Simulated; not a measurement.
# Co2O4H2Mn2Fe2, a composed functional: a self-consistent calculation at fixed positions

Program: an electronic-structure code (development build), plane waves with its own PAW datasets. The cell is a stack of two films. It was generated, and needn't be a real material.

## Input

Lengths are in Å, energies in eV and positions fractional. Keys for the starting density, mixing and convergence are left out.

```yaml
crystal:
  lattice:
    - [3.181468, 0.002682, -0.006755]
    - [-0.707742, 3.007787, 0.01759]
    - [-0.029619, 0.075004, 13.782276]
  atoms:
    - { symbol: Co, position: [0.329347, 0.472661, 0.080685] }
    - { symbol: Co, position: [0.996728, 0.835432, 0.315152] }
    - { symbol: O, position: [0.661745, 0.173745, 0.126901] }
    - { symbol: O, position: [0.352239, 0.500209, 0.37113] }
    - { symbol: O, position: [0.995156, 0.8425, 0.030428] }
    - { symbol: O, position: [0.639803, 0.181412, 0.2675] }
    - { symbol: H, position: [0.656183, 0.156024, 0.200844] }
    - { symbol: H, position: [0.311696, 0.477271, 0.433219] }
    - { symbol: Mn, position: [0.035233, 0.478224, 0.670761] }
    - { symbol: Mn, position: [0.563799, 0.02086, 0.901182] }
    - { symbol: Fe, position: [0.041985, 0.978348, 0.557585] }
    - { symbol: Fe, position: [0.563723, 0.497289, 0.787374] }
kpoints:
  mp_grid: { grid: [6, 6, 2], shift: [0.0, 0.5, 0.5] }
magnetization:
  spin_polarized: false
scf:
  occupations: { method: fermi_dirac }
  lower_state_search: "off"
hamiltonian:
  pseudopotentials: { kind: paw }
  xc: { exchange: pbe, correlation: pbe }
basis:
  ecutwfc: 420
```

## Result

- Free energy: -29296.9373 eV per cell, -2441.4114 eV per atom (its zero depends on the PAW datasets)
- Energy extrapolated to zero smearing: -29296.6850 eV per cell
- Valence electrons: 122
- k-points at the start of the run: 36
- Spin: not polarised

Electrons near each atom are the smooth valence density's integral over a sphere (radii in Å: Co 1.39, O 0.95, H 0.66, Mn 1.40, Fe 1.40). The spheres may overlap, only waves up to 11 Å⁻¹ are summed, and the values aren't ionic charges.

| Atom | Electrons |
|---|---|
| Co 1 | 17.55 |
| Co 2 | 17.04 |
| O 3 | 5.90 |
| O 4 | 5.93 |
| O 5 | 5.56 |
| O 6 | 5.91 |
| H 7 | 1.65 |
| H 8 | 1.38 |
| Mn 9 | 14.82 |
| Mn 10 | 14.36 |
| Fe 11 | 15.52 |
| Fe 12 | 16.01 |

Long-wave Fourier components of the smooth valence density, as its integral over the cell times exp(-iG·r), in electrons:

| h k l | d, Å | Re | Im |
|---|---|---|---|
| 0 0 1 | 13.782 | 6.47 | 2.03 |
| 0 0 2 | 6.891 | -8.52 | -4.27 |
| 0 0 3 | 4.594 | 13.7 | -2.11 |
| 0 0 4 | 3.445 | -13.3 | -34.7 |
| 1 0 0 | 3.098 | 3.66 | -3.79 |
| 1 0 -1 | 3.023 | -25.7 | 9.53 |
| 1 0 1 | 3.021 | -35.6 | -1.74 |
| 0 1 0 | 3.008 | -4.49 | 2.38 |
| 0 1 1 | 2.946 | -2.17 | -17.3 |
| 0 1 -1 | 2.933 | -9.94 | 3.75 |
| 1 0 -2 | 2.827 | 15.8 | 4.18 |
| 1 0 2 | 2.823 | -7.41 | -30.2 |
| 0 1 2 | 2.768 | 5.70 | 13.5 |
| 0 0 5 | 2.756 | -22.5 | 4.86 |

This state isn't known to be the ground state.
